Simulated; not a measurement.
# F6Ag2Cs2, r2SCAN: a self-consistent calculation at fixed positions

Program: an electronic-structure code (development build), plane waves with its own PAW datasets. The cell matches entry 1509275 of the Crystallography Open Database, at 0.967 times its volume per atom.

## Input

Lengths are in Å, energies in eV and positions fractional. Keys for the starting density, mixing and convergence are left out.

```yaml
crystal:
  lattice:
    - [-3.20824511, 3.20824511, 4.21239764]
    - [3.20824511, -3.20824511, 4.21239764]
    - [3.20824511, 3.20824511, -4.21239764]
  atoms:
    - { symbol: F, position: [0.73, 0.23, 0.96] }
    - { symbol: F, position: [0.23, 0.27, 0.5] }
    - { symbol: F, position: [0.27, 0.77, 0.04] }
    - { symbol: F, position: [0.77, 0.73, 0.5] }
    - { symbol: Ag, position: [0.5, 0.0, 0.5] }
    - { symbol: Ag, position: [0.0, 0.5, 0.5] }
    - { symbol: Cs, position: [0.25, 0.25, 0.0] }
    - { symbol: Cs, position: [0.75, 0.75, 0.0] }
    - { symbol: F, position: [0.75, 0.25, 0.5] }
    - { symbol: F, position: [0.25, 0.75, 0.5] }
kpoints:
  mp_grid: { grid: [4, 4, 4], shift: [0.0, 0.0, 0.0] }
magnetization:
  spin_polarized: false
scf:
  occupations: { method: tetrahedron }
  lower_state_search: "off"
hamiltonian:
  pseudopotentials: { kind: paw }
  xc: r2scan
basis:
  ecutwfc: 500
```

## Result

- Free energy: -31441.6219 eV per cell, -3144.1622 eV per atom (its zero depends on the PAW datasets)
- Valence electrons: 98
- k-points at the start of the run: 13
- Spin: not polarised

Electrons near each atom are the smooth valence density's integral over a sphere (radii in Å: F 0.96, Ag 1.40, Cs 1.40). The spheres may overlap, only waves up to 11 Å⁻¹ are summed, and the values aren't ionic charges.

| Atom | Electrons |
|---|---|
| F 1 | 6.69 |
| F 2 | 6.69 |
| F 3 | 6.69 |
| F 4 | 6.69 |
| Ag 5 | 18.02 |
| Ag 6 | 18.02 |
| Cs 7 | 6.70 |
| Cs 8 | 6.70 |
| F 9 | 6.70 |
| F 10 | 6.70 |

Long-wave Fourier components of the smooth valence density, as its integral over the cell times exp(-iG·r), in electrons:

| h k l | d, Å | Re | Im |
|---|---|---|---|
| 0 0 1 | 4.537 | -33.3 | 0.00 |
| 1 -1 0 | 4.537 | -33.3 | 0.00 |
| 1 1 -1 | 4.212 | 32.8 | 0.00 |
| 1 -1 1 | 3.208 | 22.2 | 0.00 |
| 1 -1 -1 | 3.208 | 22.2 | 0.00 |
| 0 2 -1 | 3.087 | -21.1 | 0.00 |
| 1 1 0 | 3.087 | -21.1 | 0.00 |
| 1 1 -2 | 3.087 | -21.1 | 0.00 |
| 2 0 -1 | 3.087 | -21.1 | 0.00 |
| 2 -1 0 | 2.716 | 5.06 | 0.00 |
| 0 1 1 | 2.716 | 5.06 | 0.00 |
| 0 1 -2 | 2.716 | -5.06 | 0.00 |
| 1 0 1 | 2.716 | -5.06 | 0.00 |
| 1 0 -2 | 2.716 | 5.06 | 0.00 |

This state isn't known to be the ground state.
